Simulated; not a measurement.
# Al2Pb2Mg, r2SCAN: a self-consistent calculation at fixed positions

Program: an electronic-structure code (development build), plane waves with its own PAW datasets. The cell is a known structure type with other elements put in, at an estimated volume. It was generated, and needn't be a real material.

## Input

Lengths are in Å, energies in eV and positions fractional. Keys for the starting density, mixing and convergence are left out.

```yaml
crystal:
  lattice:
    - [4.177189, 0.0, 0.0]
    - [-2.088595, 3.617555, 0.0]
    - [0.0, 0.0, 7.195354]
  atoms:
    - { symbol: Al, position: [0.33333, 0.66667, 0.3773] }
    - { symbol: Al, position: [0.66667, 0.33333, 0.6227] }
    - { symbol: Pb, position: [0.33333, 0.66667, 0.7346] }
    - { symbol: Pb, position: [0.66667, 0.33333, 0.2654] }
    - { symbol: Mg, position: [0.0, 0.0, 0.0] }
kpoints:
  mp_grid: { grid: [5, 5, 3], shift: [0.0, 0.0, 0.5] }
magnetization:
  spin_polarized: false
scf:
  occupations: { method: gaussian, width: 0.1049 }
  lower_state_search: "off"
hamiltonian:
  pseudopotentials: { kind: paw }
  xc: r2scan
basis:
  ecutwfc: 500
```

## Result

- Free energy: -26846.3118 eV per cell, -5369.2624 eV per atom (its zero depends on the PAW datasets)
- Energy extrapolated to zero smearing: -26846.3078 eV per cell
- Valence electrons: 44
- k-points at the start of the run: 12
- Spin: not polarised

Electrons near each atom are the smooth valence density's integral over a sphere (radii in Å: Al 1.40, Pb 1.40, Mg 1.40). The spheres may overlap, only waves up to 11 Å⁻¹ are summed, and the values aren't ionic charges.

| Atom | Electrons |
|---|---|
| Al 1 | 2.38 |
| Al 2 | 2.38 |
| Pb 3 | 12.57 |
| Pb 4 | 12.57 |
| Mg 5 | 8.73 |

Long-wave Fourier components of the smooth valence density, as its integral over the cell times exp(-iG·r), in electrons:

| h k l | d, Å | Re | Im |
|---|---|---|---|
| 0 0 1 | 7.195 | 3.54 | 0.00 |
| 1 0 0 | 3.618 | -2.37 | 0.00 |
| 0 1 0 | 3.618 | -2.37 | 0.00 |
| 1 -1 0 | 3.618 | -2.37 | 0.00 |
| 0 0 2 | 3.598 | -10.0 | 0.00 |
| 0 1 1 | 3.232 | -4.74 | 0.00 |
| 0 1 -1 | 3.232 | 21.7 | 0.00 |
| 1 0 1 | 3.232 | 21.7 | 0.00 |
| 1 0 -1 | 3.232 | -4.74 | 0.00 |
| 1 -1 1 | 3.232 | -4.74 | 0.00 |
| 1 -1 -1 | 3.232 | 21.7 | 0.00 |
| 0 1 2 | 2.551 | 14.3 | 0.00 |
| 0 1 -2 | 2.551 | 10.7 | 0.00 |
| 1 0 2 | 2.551 | 10.7 | 0.00 |

This state isn't known to be the ground state.
